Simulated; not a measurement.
# La2B2H8, a composed functional: a self-consistent calculation at fixed positions

Program: an electronic-structure code (development build), plane waves with its own PAW datasets. The cell is a known structure type with other elements put in, then strained and with its atoms displaced. It was generated, and needn't be a real material.

## Input

Lengths are in Å, energies in eV and positions fractional. Keys for the starting density, mixing and convergence are left out.

```yaml
crystal:
  lattice:
    - [2.514779, 4.358548, -0.006627]
    - [-2.49443, 4.346799, -0.021137]
    - [0.02362, -0.026093, 8.139929]
  atoms:
    - { symbol: La, position: [0.33413, 0.33163, 0.000587] }
    - { symbol: La, position: [0.663849, 0.668432, 0.497661] }
    - { symbol: B, position: [0.340522, 0.322678, 0.577183] }
    - { symbol: B, position: [0.666265, 0.67267, 0.068938] }
    - { symbol: H, position: [0.342007, 0.328024, 0.416894] }
    - { symbol: H, position: [0.669032, 0.664231, 0.914825] }
    - { symbol: H, position: [0.209527, 0.195023, 0.627557] }
    - { symbol: H, position: [0.805329, 0.409291, 0.125807] }
    - { symbol: H, position: [0.589669, 0.193416, 0.62884] }
    - { symbol: H, position: [0.797724, 0.80023, 0.119797] }
    - { symbol: H, position: [0.192525, 0.596841, 0.617654] }
    - { symbol: H, position: [0.405827, 0.784571, 0.126129] }
kpoints:
  mp_grid: { grid: [4, 4, 3], shift: [0.0, 0.0, 0.0] }
magnetization:
  spin_polarized: false
scf:
  occupations: { method: fermi_dirac }
  lower_state_search: "off"
hamiltonian:
  pseudopotentials: { kind: paw }
  xc: { exchange: r2scan, correlation: pbesol }
basis:
  ecutwfc: 500
```

## Result

- Free energy: -12994.5411 eV per cell, -1082.8784 eV per atom (its zero depends on the PAW datasets)
- Energy extrapolated to zero smearing: -12994.4512 eV per cell
- Valence electrons: 36
- k-points at the start of the run: 26
- Spin: not polarised

Electrons near each atom are the smooth valence density's integral over a sphere (radii in Å: La 1.40, B 1.15, H 0.66). The spheres may overlap, only waves up to 11 Å⁻¹ are summed, and the values aren't ionic charges.

| Atom | Electrons |
|---|---|
| La 1 | 8.12 |
| La 2 | 8.12 |
| B 3 | 3.64 |
| B 4 | 3.62 |
| H 5 | 0.71 |
| H 6 | 0.74 |
| H 7 | 0.79 |
| H 8 | 0.77 |
| H 9 | 0.82 |
| H 10 | 0.79 |
| H 11 | 0.77 |
| H 12 | 0.77 |

Long-wave Fourier components of the smooth valence density, as its integral over the cell times exp(-iG·r), in electrons:

| h k l | d, Å | Re | Im |
|---|---|---|---|
| 0 0 1 | 8.140 | 0.07 | -0.04 |
| 1 1 0 | 4.353 | -9.75 | 0.05 |
| 1 0 0 | 4.351 | -9.76 | -0.02 |
| 0 1 0 | 4.333 | -9.14 | 0.02 |
| 0 0 2 | 4.070 | 15.2 | -6.39 |
| 1 1 -1 | 3.849 | 2.25 | 4.07 |
| 1 0 1 | 3.840 | 2.45 | -3.90 |
| 0 1 -1 | 3.838 | -2.57 | -4.04 |
| 1 0 -1 | 3.834 | -2.12 | -3.79 |
| 1 1 1 | 3.828 | -2.37 | 3.80 |
| 0 1 1 | 3.812 | 2.21 | -3.70 |
| 1 1 -2 | 2.982 | -5.54 | -1.23 |
| 0 1 -2 | 2.979 | -4.92 | -0.71 |
| 1 0 2 | 2.975 | -5.50 | 1.12 |

This state isn't known to be the ground state.
